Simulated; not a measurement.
# H4Br4O6Mo2, r2SCAN: a self-consistent calculation at fixed positions

Program: an electronic-structure code (development build), plane waves with its own PAW datasets. The cell is a known structure type with other elements put in, at an estimated volume. It was generated, and needn't be a real material.

## Input

Lengths are in Å, energies in eV and positions fractional. Keys for the starting density, mixing and convergence are left out.

```yaml
crystal:
  lattice:
    - [9.648802, 0.0, 0.0]
    - [0.0, 4.066505, 0.0]
    - [0.0, 0.0, 7.22667]
  atoms:
    - { symbol: H, position: [0.117324, 0.215257, 0.041424] }
    - { symbol: H, position: [0.382676, 0.784743, 0.541424] }
    - { symbol: H, position: [0.882676, 0.215257, 0.041424] }
    - { symbol: H, position: [0.617324, 0.784743, 0.541424] }
    - { symbol: Br, position: [0.2487, 0.2325, 0.1954] }
    - { symbol: Br, position: [0.2513, 0.7675, 0.6954] }
    - { symbol: Br, position: [0.7513, 0.2325, 0.1954] }
    - { symbol: Br, position: [0.7487, 0.7675, 0.6954] }
    - { symbol: O, position: [0.0, 0.748, 0.213] }
    - { symbol: O, position: [0.5, 0.252, 0.713] }
    - { symbol: O, position: [0.0, 0.274, 0.49] }
    - { symbol: O, position: [0.5, 0.726, 0.99] }
    - { symbol: O, position: [0.0, 0.256, 0.919] }
    - { symbol: O, position: [0.5, 0.744, 0.419] }
    - { symbol: Mo, position: [0.0, 0.3215, 0.25] }
    - { symbol: Mo, position: [0.5, 0.6785, 0.75] }
kpoints:
  mp_grid: { grid: [2, 5, 3], shift: [0.5, 0.5, 0.0] }
magnetization:
  spin_polarized: false
scf:
  occupations: { method: cold, width: 0.2385 }
  lower_state_search: "off"
hamiltonian:
  pseudopotentials: { kind: paw }
  xc: r2scan
basis:
  ecutwfc: 500
```

## Result

- Free energy: -24576.3232 eV per cell, -1536.0202 eV per atom (its zero depends on the PAW datasets)
- Energy extrapolated to zero smearing: -24576.3232 eV per cell
- Valence electrons: 96
- k-points at the start of the run: 6
- Spin: not polarised

Electrons near each atom are the smooth valence density's integral over a sphere (radii in Å: H 0.66, Br 1.40, O 0.95, Mo 1.40). The spheres may overlap, only waves up to 11 Å⁻¹ are summed, and the values aren't ionic charges.

| Atom | Electrons |
|---|---|
| H 1 | 0.63 |
| H 2 | 0.63 |
| H 3 | 0.63 |
| H 4 | 0.63 |
| Br 5 | 6.16 |
| Br 6 | 6.16 |
| Br 7 | 6.16 |
| Br 8 | 6.16 |
| O 9 | 5.71 |
| O 10 | 5.71 |
| O 11 | 5.62 |
| O 12 | 5.62 |
| O 13 | 5.47 |
| O 14 | 5.47 |
| Mo 15 | 13.59 |
| Mo 16 | 13.59 |

Long-wave Fourier components of the smooth valence density, as its integral over the cell times exp(-iG·r), in electrons:

| h k l | d, Å | Re | Im |
|---|---|---|---|
| 1 0 1 | 5.784 | 3.78 | -29.4 |
| 1 0 -1 | 5.784 | 3.78 | 29.4 |
| 2 0 0 | 4.824 | 34.2 | 0.00 |
| 0 1 0 | 4.066 | -7.99 | 0.00 |
| 1 1 0 | 3.747 | 0.00 | -28.2 |
| 1 -1 0 | 3.747 | 0.00 | 28.2 |
| 0 0 2 | 3.613 | -20.7 | -5.39 |
| 0 1 1 | 3.544 | -16.2 | -3.92 |
| 0 1 -1 | 3.544 | 16.2 | -3.92 |
| 1 1 1 | 3.327 | 1.41 | 7.18 |
| 1 1 -1 | 3.327 | 1.41 | -7.18 |
| 1 -1 1 | 3.327 | 1.41 | 7.18 |
| 1 -1 -1 | 3.327 | 1.41 | -7.18 |
| 2 1 0 | 3.109 | -9.90 | 0.00 |

This state isn't known to be the ground state.
